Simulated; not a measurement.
# Si2Sc2Au2, a composed functional: a self-consistent calculation at fixed positions

Program: an electronic-structure code (development build), plane waves with its own PAW datasets. The cell is a known structure type with other elements put in, at an estimated volume. It was generated, and needn't be a real material.

## Input

Lengths are in Å, energies in eV and positions fractional. Keys for the starting density, mixing and convergence are left out.

```yaml
crystal:
  lattice:
    - [4.177732, 0.0, 0.0]
    - [-2.088866, 3.618026, 0.0]
    - [0.0, 0.0, 6.789161]
  atoms:
    - { symbol: Si, position: [0.3333, 0.6667, 0.2886] }
    - { symbol: Si, position: [0.6666, 0.3333, 0.7886] }
    - { symbol: Sc, position: [0.0, 0.0, 0.9941] }
    - { symbol: Sc, position: [0.0, 0.0, 0.4941] }
    - { symbol: Au, position: [0.3333, 0.6667, 0.7] }
    - { symbol: Au, position: [0.6666, 0.3333, 0.2] }
kpoints:
  mp_grid: { grid: [3, 3, 2], shift: [0, 0, 0] }
magnetization:
  spin_polarized: false
scf:
  occupations: { method: fermi_dirac, width: 0.0391 }
hamiltonian:
  pseudopotentials: { kind: paw }
  xc:
    exchange: pbe
    correlation: pbe
    exx: { coeff: 0.488, omega: 0.187 }
basis:
  ecutwfc: 420
```

## Result

The hybrid ran on the mesh above. Its free energy and density were then corrected to a 5×5×3 mesh, by adding the change that a PBE run showed between the two meshes.

- Free energy: -31861.1805 eV per cell, -5310.1968 eV per atom (its zero depends on the PAW datasets)
- Valence electrons: 68
- k-points at the start of the run: 8
- Spin: not polarised

Electrons near each atom are the smooth valence density's integral over a sphere (radii in Å: Si 1.40, Sc 1.40, Au 1.40). The spheres may overlap, only waves up to 11 Å⁻¹ are summed, and the values aren't ionic charges.

| Atom | Electrons |
|---|---|
| Si 1 | 3.62 |
| Si 2 | 3.62 |
| Sc 3 | 9.49 |
| Sc 4 | 9.49 |
| Au 5 | 18.27 |
| Au 6 | 18.27 |

Long-wave Fourier components of the smooth valence density, as the integral over the cell of the density times exp(-iG·r), in electrons:

| h k l | d, Å | Re | Im |
|---|---|---|---|
| 0 1 0 | 3.618 | -0.83 | 0.00 |
| 1 0 0 | 3.618 | -0.84 | 0.00 |
| 1 -1 0 | 3.618 | -0.84 | 0.00 |
| 0 0 2 | 3.395 | -9.81 | -12.8 |
| 0 1 1 | 3.193 | -18.2 | -7.19 |
| 0 1 -1 | 3.193 | 18.2 | -7.19 |
| 1 0 1 | 3.193 | 18.2 | 7.20 |
| 1 0 -1 | 3.193 | -18.2 | 7.18 |
| 1 -1 1 | 3.193 | -18.2 | -7.20 |
| 1 -1 -1 | 3.193 | 18.2 | -7.18 |
| 0 1 2 | 2.476 | 18.4 | 6.09 |
| 0 1 -2 | 2.476 | 18.4 | -6.09 |
| 1 0 2 | 2.476 | 18.4 | 6.10 |
| 1 0 -2 | 2.476 | 18.4 | -6.09 |

This state isn't known to be the ground state.
